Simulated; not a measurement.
# Eu4Zn4As6, LDA: a self-consistent calculation at fixed positions

Program: an electronic-structure code (development build), plane waves with its own PAW datasets. The cell is strained, with displaced atoms. It was generated, and needn't be a real material.

## Input

Lengths are in Å, energies in eV and positions fractional. Keys for the starting density, mixing and convergence are left out.

```yaml
crystal:
  lattice:
    - [-0.009462, 4.313264, -0.01611]
    - [8.062463, -2.174458, -0.090651]
    - [-0.842915, 2.194864, -9.409144]
  atoms:
    - { symbol: Eu, position: [0.263581, 0.863475, 0.336587] }
    - { symbol: Eu, position: [0.730612, 0.125344, 0.661836] }
    - { symbol: Eu, position: [0.402609, 0.738402, 0.952125] }
    - { symbol: Eu, position: [0.606562, 0.259609, 0.053727] }
    - { symbol: Zn, position: [0.042831, 0.764263, 0.68674] }
    - { symbol: Zn, position: [0.960478, 0.234778, 0.311295] }
    - { symbol: Zn, position: [0.410844, 0.465442, 0.648704] }
    - { symbol: Zn, position: [0.599445, 0.518657, 0.347801] }
    - { symbol: As, position: [0.068725, 0.024823, 0.875864] }
    - { symbol: As, position: [0.929661, 0.971944, 0.125056] }
    - { symbol: As, position: [0.155191, 0.507556, 0.196965] }
    - { symbol: As, position: [0.859883, 0.498468, 0.801585] }
    - { symbol: As, position: [0.377137, 0.228725, 0.457237] }
    - { symbol: As, position: [0.616158, 0.764878, 0.540194] }
kpoints:
  mp_grid: { grid: [5, 3, 2], shift: [0.5, 0.5, 0.0] }
magnetization:
  spin_polarized: false
scf:
  occupations: { method: gaussian, width: 0.0384 }
  lower_state_search: "off"
hamiltonian:
  pseudopotentials: { kind: paw }
  xc: lda
basis:
  ecutwfc: 420
```

## Result

- Free energy: -75872.9879 eV per cell, -5419.4991 eV per atom (its zero depends on the PAW datasets)
- Energy extrapolated to zero smearing: -75872.8623 eV per cell
- Valence electrons: 206
- k-points at the start of the run: 16
- Spin: not polarised

Electrons near each atom are the smooth valence density's integral over a sphere (radii in Å: Eu 1.40, Zn 1.40, As 1.40). The spheres may overlap, only waves up to 11 Å⁻¹ are summed, and the values aren't ionic charges.

| Atom | Electrons |
|---|---|
| Eu 1 | 14.77 |
| Eu 2 | 14.76 |
| Eu 3 | 14.74 |
| Eu 4 | 14.74 |
| Zn 5 | 11.34 |
| Zn 6 | 11.33 |
| Zn 7 | 11.25 |
| Zn 8 | 11.27 |
| As 9 | 14.13 |
| As 10 | 14.13 |
| As 11 | 14.16 |
| As 12 | 14.15 |
| As 13 | 14.19 |
| As 14 | 14.17 |

Long-wave Fourier components of the smooth valence density, as its integral over the cell times exp(-iG·r), in electrons:

| h k l | d, Å | Re | Im |
|---|---|---|---|
| 0 0 1 | 9.410 | -6.80 | -1.07 |
| 0 1 0 | 8.035 | 1.54 | 0.51 |
| 0 1 -1 | 6.356 | 17.9 | 0.10 |
| 0 1 1 | 5.892 | -4.11 | 1.17 |
| 0 0 2 | 4.705 | -9.83 | -1.04 |
| 0 1 -2 | 4.203 | 21.0 | 0.56 |
| 1 -1 1 | 4.095 | -3.95 | 1.46 |
| 1 0 0 | 4.074 | -0.67 | -0.10 |
| 1 0 1 | 4.053 | 4.22 | 0.82 |
| 1 -1 0 | 4.048 | 4.29 | -0.29 |
| 0 2 0 | 4.017 | -3.23 | -0.08 |
| 0 1 2 | 3.931 | 14.0 | 0.18 |
| 0 2 -1 | 3.801 | 5.42 | -1.82 |
| 0 2 1 | 3.597 | 34.5 | 1.10 |

This state isn't known to be the ground state.
